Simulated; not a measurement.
# W4Hf2, PBE: a self-consistent calculation at fixed positions

Program: an electronic-structure code (development build), plane waves with its own PAW datasets. The cell is strained, with displaced atoms. It was generated, and needn't be a real material.

## Input

Lengths are in Å, energies in eV and positions fractional. Keys for the starting density, mixing and convergence are left out.

```yaml
crystal:
  lattice:
    - [0.005424, 3.82486, 3.854275]
    - [3.835059, 0.013526, 3.846174]
    - [3.849265, 3.830964, -0.00068]
  atoms:
    - { symbol: W, position: [0.639234, 0.595959, 0.627111] }
    - { symbol: W, position: [0.153827, 0.628324, 0.616363] }
    - { symbol: W, position: [0.627367, 0.635344, 0.118503] }
    - { symbol: W, position: [0.613657, 0.137243, 0.623824] }
    - { symbol: Hf, position: [0.98088, 0.029711, 0.986892] }
    - { symbol: Hf, position: [0.25286, 0.257245, 0.237581] }
kpoints:
  mp_grid: { grid: [4, 4, 4], shift: [0.0, 0.0, 0.0] }
magnetization:
  spin_polarized: false
scf:
  occupations: { method: fermi_dirac }
  lower_state_search: "off"
hamiltonian:
  pseudopotentials: { kind: paw }
  xc: pbe
basis:
  ecutwfc: 420
```

## Result

- Free energy: -72982.4608 eV per cell, -12163.7435 eV per atom (its zero depends on the PAW datasets)
- Energy extrapolated to zero smearing: -72982.4289 eV per cell
- Valence electrons: 108
- k-points at the start of the run: 36
- Spin: not polarised

Electrons near each atom are the smooth valence density's integral over a sphere (radii in Å: W 1.40, Hf 1.40). The spheres may overlap, only waves up to 11 Å⁻¹ are summed, and the values aren't ionic charges.

| Atom | Electrons |
|---|---|
| W 1 | 12.65 |
| W 2 | 12.64 |
| W 3 | 12.59 |
| W 4 | 12.65 |
| Hf 5 | 23.88 |
| Hf 6 | 23.88 |

Long-wave Fourier components of the smooth valence density, as its integral over the cell times exp(-iG·r), in electrons:

| h k l | d, Å | Re | Im |
|---|---|---|---|
| 0 0 1 | 4.439 | 8.24 | -4.94 |
| 1 1 1 | 4.438 | 4.52 | 9.03 |
| 1 0 0 | 4.429 | 5.02 | -5.15 |
| 0 1 0 | 4.417 | 4.22 | -12.0 |
| 1 1 0 | 3.851 | 2.07 | -0.18 |
| 0 1 1 | 3.839 | 2.69 | -2.62 |
| 1 0 1 | 3.821 | 0.35 | 2.80 |
| 1 0 -1 | 2.722 | 32.5 | 0.90 |
| 1 2 1 | 2.716 | 32.2 | -6.19 |
| 1 1 2 | 2.715 | 32.2 | 2.05 |
| 2 1 1 | 2.715 | 32.5 | 4.40 |
| 0 1 -1 | 2.710 | 31.5 | -4.26 |
| 1 -1 0 | 2.701 | 31.4 | 4.01 |
| 2 1 0 | 2.321 | 24.1 | 19.9 |

This state isn't known to be the ground state.
